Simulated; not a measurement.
# Zr, r2SCAN: a self-consistent calculation at fixed positions

Program: an electronic-structure code (development build), plane waves with its own PAW datasets. The cell is a known structure type with other elements put in, then strained and with its atoms displaced. It was generated, and needn't be a real material.

## Input

Lengths are in Å, energies in eV and positions fractional. Keys for the starting density, mixing and convergence are left out.

```yaml
crystal:
  lattice:
    - [-1.567004, 1.604091, 1.662413]
    - [1.589544, -1.53052, 1.611384]
    - [1.580113, 1.54363, -1.588843]
  atoms:
    - { symbol: Zr, position: [0.020564, 0.040427, 0.030094] }
kpoints:
  mp_grid: { grid: [8, 8, 8], shift: [0.5, 0.5, 0.5] }
magnetization:
  spin_polarized: false
scf:
  occupations: { method: gaussian, width: 0.0482 }
  lower_state_search: "off"
hamiltonian:
  pseudopotentials: { kind: paw }
  xc: r2scan
basis:
  ecutwfc: 500
```

## Result

- Free energy: -4194.0936 eV per cell, -4194.0936 eV per atom (its zero depends on the PAW datasets)
- Energy extrapolated to zero smearing: -4194.0932 eV per cell
- Valence electrons: 12
- k-points at the start of the run: 256
- Spin: not polarised

Electrons near each atom are the smooth valence density's integral over a sphere (radii in Å: Zr 1.40). The spheres may overlap, only waves up to 11 Å⁻¹ are summed, and the values aren't ionic charges.

| Atom | Electrons |
|---|---|
| Zr 1 | 10.78 |

Long-wave Fourier components of the smooth valence density, as its integral over the cell times exp(-iG·r), in electrons:

| h k l | d, Å | Re | Im |
|---|---|---|---|
| 1 0 0 | 2.321 | 4.13 | -0.54 |
| 0 1 0 | 2.292 | 3.93 | -1.02 |
| 1 0 -1 | 2.261 | 3.96 | 0.24 |
| 0 0 1 | 2.241 | 3.85 | -0.74 |
| 1 -1 0 | 2.224 | 3.83 | 0.48 |
| 0 1 -1 | 2.217 | 3.82 | -0.25 |
| 1 1 -1 | 1.635 | 1.88 | -0.37 |
| 1 -1 -1 | 1.585 | 1.64 | 0.53 |
| 1 -1 1 | 1.573 | 1.67 | -0.11 |
| 1 1 0 | 1.349 | 0.78 | -0.31 |
| 2 0 -1 | 1.332 | 0.78 | -0.05 |
| 1 0 1 | 1.320 | 0.69 | -0.23 |
| 0 1 1 | 1.318 | 0.66 | -0.31 |
| 2 -1 0 | 1.307 | 0.68 | 0.00 |

This state isn't known to be the ground state.
